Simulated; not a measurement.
# Ba4Br2As4, r2SCAN: a self-consistent calculation at fixed positions

Program: an electronic-structure code (development build), plane waves with its own PAW datasets. The cell is a known structure type with other elements put in, then strained and with its atoms displaced. It was generated, and needn't be a real material.

## Input

Lengths are in Å, energies in eV and positions fractional. Keys for the starting density, mixing and convergence are left out.

```yaml
crystal:
  lattice:
    - [4.546011, 0.010109, 0.008049]
    - [2.253834, -8.461954, -0.040968]
    - [-0.013588, -0.040052, -7.675475]
  atoms:
    - { symbol: Ba, position: [0.259063, 0.382121, 0.407528] }
    - { symbol: Ba, position: [0.738746, 0.602055, 0.895161] }
    - { symbol: Ba, position: [0.436384, 0.07422, 0.744025] }
    - { symbol: Ba, position: [0.501672, 0.940665, 0.234575] }
    - { symbol: Br, position: [0.075586, 0.810207, 0.566611] }
    - { symbol: Br, position: [0.913897, 0.182587, 0.08686] }
    - { symbol: As, position: [0.024466, 0.88699, 0.926699] }
    - { symbol: As, position: [0.951734, 0.124305, 0.453261] }
    - { symbol: As, position: [0.36234, 0.336138, 0.013372] }
    - { symbol: As, position: [0.726853, 0.642163, 0.457512] }
kpoints:
  mp_grid: { grid: [4, 2, 3], shift: [0.5, 0.5, 0.0] }
magnetization:
  spin_polarized: false
scf:
  occupations: { method: methfessel_paxton, width: 0.0637 }
  lower_state_search: "off"
hamiltonian:
  pseudopotentials: { kind: paw }
  xc: r2scan
basis:
  ecutwfc: 500
```

## Result

- Free energy: -48906.9747 eV per cell, -4890.6975 eV per atom (its zero depends on the PAW datasets)
- Energy extrapolated to zero smearing: -48906.9743 eV per cell
- Valence electrons: 114
- k-points at the start of the run: 12
- Spin: not polarised

Electrons near each atom are the smooth valence density's integral over a sphere (radii in Å: Ba 1.40, Br 1.40, As 1.40). The spheres may overlap, only waves up to 11 Å⁻¹ are summed, and the values aren't ionic charges.

| Atom | Electrons |
|---|---|
| Ba 1 | 7.46 |
| Ba 2 | 7.37 |
| Ba 3 | 7.47 |
| Ba 4 | 7.44 |
| Br 5 | 6.11 |
| Br 6 | 6.16 |
| As 7 | 14.13 |
| As 8 | 14.16 |
| As 9 | 14.09 |
| As 10 | 14.07 |

Long-wave Fourier components of the smooth valence density, as its integral over the cell times exp(-iG·r), in electrons:

| h k l | d, Å | Re | Im |
|---|---|---|---|
| 0 1 0 | 8.467 | 12.0 | -3.13 |
| 0 0 1 | 7.675 | -0.72 | -2.89 |
| 0 1 1 | 5.716 | -7.25 | -2.25 |
| 0 1 -1 | 5.657 | 10.4 | -9.09 |
| 1 0 0 | 4.395 | 10.5 | 2.63 |
| 1 1 0 | 4.386 | -1.47 | 1.91 |
| 0 2 0 | 4.233 | -3.07 | -2.07 |
| 0 0 2 | 3.838 | 36.2 | 21.3 |
| 1 0 -1 | 3.824 | -9.04 | -16.4 |
| 1 1 -1 | 3.809 | 8.45 | 15.9 |
| 1 1 1 | 3.807 | -2.01 | 22.2 |
| 1 0 1 | 3.804 | -4.81 | -10.6 |
| 0 2 1 | 3.723 | -0.80 | 32.1 |
| 0 2 -1 | 3.691 | 0.43 | 28.1 |

This state isn't known to be the ground state.
